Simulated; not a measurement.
# Co4P12, PBE: a self-consistent calculation at fixed positions

Program: an electronic-structure code (development build), plane waves with its own PAW datasets. The cell is a known structure type with other elements put in, then strained and with its atoms displaced. It was generated, and needn't be a real material.

## Input

Lengths are in Å, energies in eV and positions fractional. Keys for the starting density, mixing and convergence are left out.

```yaml
crystal:
  lattice:
    - [5.95127, 0.030167, -0.015591]
    - [0.040822, 8.201009, -0.065203]
    - [-0.013977, -0.043196, 5.416483]
  atoms:
    - { symbol: Co, position: [0.366637, 0.269531, 0.452654] }
    - { symbol: Co, position: [0.108893, 0.745982, 0.958224] }
    - { symbol: Co, position: [0.863332, 0.253948, 0.043802] }
    - { symbol: Co, position: [0.586868, 0.771389, 0.534445] }
    - { symbol: P, position: [0.036922, 0.248835, 0.668725] }
    - { symbol: P, position: [0.477552, 0.742372, 0.146434] }
    - { symbol: P, position: [0.552844, 0.256788, 0.850858] }
    - { symbol: P, position: [0.931346, 0.751956, 0.358308] }
    - { symbol: P, position: [0.187079, 0.07891, 0.186675] }
    - { symbol: P, position: [0.336147, 0.955796, 0.670457] }
    - { symbol: P, position: [0.658348, 0.426667, 0.321735] }
    - { symbol: P, position: [0.85113, 0.529088, 0.828899] }
    - { symbol: P, position: [0.788223, 0.942101, 0.807039] }
    - { symbol: P, position: [0.682617, 0.06495, 0.336968] }
    - { symbol: P, position: [0.325197, 0.552987, 0.718788] }
    - { symbol: P, position: [0.189716, 0.447571, 0.182218] }
kpoints:
  mp_grid: { grid: [3, 3, 4], shift: [0.0, 0.5, 0.0] }
magnetization:
  spin_polarized: false
scf:
  occupations: { method: gaussian, width: 0.0447 }
  lower_state_search: "off"
hamiltonian:
  pseudopotentials: { kind: paw }
  xc: pbe
basis:
  ecutwfc: 420
```

## Result

- Free energy: -29565.2231 eV per cell, -1847.8264 eV per atom (its zero depends on the PAW datasets)
- Energy extrapolated to zero smearing: -29565.2175 eV per cell
- Valence electrons: 128
- k-points at the start of the run: 19
- Spin: not polarised

Electrons near each atom are the smooth valence density's integral over a sphere (radii in Å: Co 1.39, P 1.39). The spheres may overlap, only waves up to 11 Å⁻¹ are summed, and the values aren't ionic charges.

| Atom | Electrons |
|---|---|
| Co 1 | 17.05 |
| Co 2 | 16.64 |
| Co 3 | 17.11 |
| Co 4 | 17.07 |
| P 5 | 4.29 |
| P 6 | 4.27 |
| P 7 | 4.41 |
| P 8 | 4.19 |
| P 9 | 4.13 |
| P 10 | 4.21 |
| P 11 | 4.25 |
| P 12 | 4.17 |
| P 13 | 4.16 |
| P 14 | 4.16 |
| P 15 | 4.17 |
| P 16 | 4.20 |

Long-wave Fourier components of the smooth valence density, as its integral over the cell times exp(-iG·r), in electrons:

| h k l | d, Å | Re | Im |
|---|---|---|---|
| 0 1 0 | 8.200 | -1.26 | -2.18 |
| 1 0 0 | 5.951 | -2.98 | -0.41 |
| 0 0 1 | 5.416 | 0.19 | -0.74 |
| 1 1 0 | 4.839 | -0.21 | 2.00 |
| 1 -1 0 | 4.794 | -3.30 | 4.54 |
| 0 1 -1 | 4.553 | 10.1 | -1.31 |
| 0 1 1 | 4.487 | -15.7 | 0.63 |
| 0 2 0 | 4.100 | -50.8 | 7.46 |
| 1 0 -1 | 4.016 | 37.9 | 2.74 |
| 1 0 1 | 3.995 | 38.9 | 4.70 |
| 1 1 -1 | 3.633 | 33.8 | 1.75 |
| 1 -1 1 | 3.599 | -34.7 | -8.94 |
| 1 1 1 | 3.585 | 33.9 | 1.75 |
| 1 -1 -1 | 3.580 | -33.2 | -2.15 |

This state isn't known to be the ground state.
